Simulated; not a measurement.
# La2O2F2, r2SCAN: a self-consistent calculation at fixed positions

Program: an electronic-structure code (development build), plane waves with its own PAW datasets. The cell matches entry 9009071 of the Crystallography Open Database, at 1.003 times its volume per atom.

## Input

Lengths are in Å, energies in eV and positions fractional. Keys for the starting density, mixing and convergence are left out.

```yaml
crystal:
  lattice:
    - [2.02774962, 1.17071881, 6.7448128]
    - [-2.02774962, 1.17071881, 6.7448128]
    - [0.0, -2.34144764, 6.7448128]
  atoms:
    - { symbol: La, position: [0.242, 0.242, 0.242] }
    - { symbol: La, position: [0.758, 0.758, 0.758] }
    - { symbol: O, position: [0.37, 0.37, 0.37] }
    - { symbol: O, position: [0.63, 0.63, 0.63] }
    - { symbol: F, position: [0.122, 0.122, 0.122] }
    - { symbol: F, position: [0.878, 0.878, 0.878] }
kpoints:
  mp_grid: { grid: [5, 5, 5], shift: [0.0, 0.0, 0.0] }
magnetization:
  spin_polarized: false
scf:
  occupations: { method: fermi_dirac, width: 0.0755 }
  lower_state_search: "off"
hamiltonian:
  pseudopotentials: { kind: paw }
  xc: r2scan
basis:
  ecutwfc: 500
```

## Result

- Free energy: -15296.7924 eV per cell, -2549.4654 eV per atom (its zero depends on the PAW datasets)
- Energy extrapolated to zero smearing: -15296.7924 eV per cell
- Valence electrons: 48
- k-points at the start of the run: 19
- Spin: not polarised

Electrons near each atom are the smooth valence density's integral over a sphere (radii in Å: La 1.40, O 0.95, F 0.96). The spheres may overlap, only waves up to 11 Å⁻¹ are summed, and the values aren't ionic charges.

| Atom | Electrons |
|---|---|
| La 1 | 8.17 |
| La 2 | 8.17 |
| O 3 | 5.60 |
| O 4 | 5.60 |
| F 5 | 6.80 |
| F 6 | 6.80 |

Long-wave Fourier components of the smooth valence density, as its integral over the cell times exp(-iG·r), in electrons:

| h k l | d, Å | Re | Im |
|---|---|---|---|
| 1 1 1 | 6.745 | -2.28 | 0.00 |
| 1 0 0 | 3.460 | 2.12 | 0.00 |
| 0 1 0 | 3.460 | 2.12 | 0.00 |
| 0 0 1 | 3.460 | 2.12 | 0.00 |
| 2 2 2 | 3.372 | -8.79 | 0.00 |
| 1 0 1 | 3.318 | -9.56 | 0.00 |
| 0 1 1 | 3.318 | -9.56 | 0.00 |
| 1 1 0 | 3.318 | -9.56 | 0.00 |
| 2 1 1 | 2.885 | -12.3 | 0.00 |
| 1 1 2 | 2.885 | -12.3 | 0.00 |
| 1 2 1 | 2.885 | -12.3 | 0.00 |
| 2 1 2 | 2.652 | -1.12 | 0.00 |
| 1 2 2 | 2.652 | -1.12 | 0.00 |
| 2 2 1 | 2.652 | -1.12 | 0.00 |

This state isn't known to be the ground state.
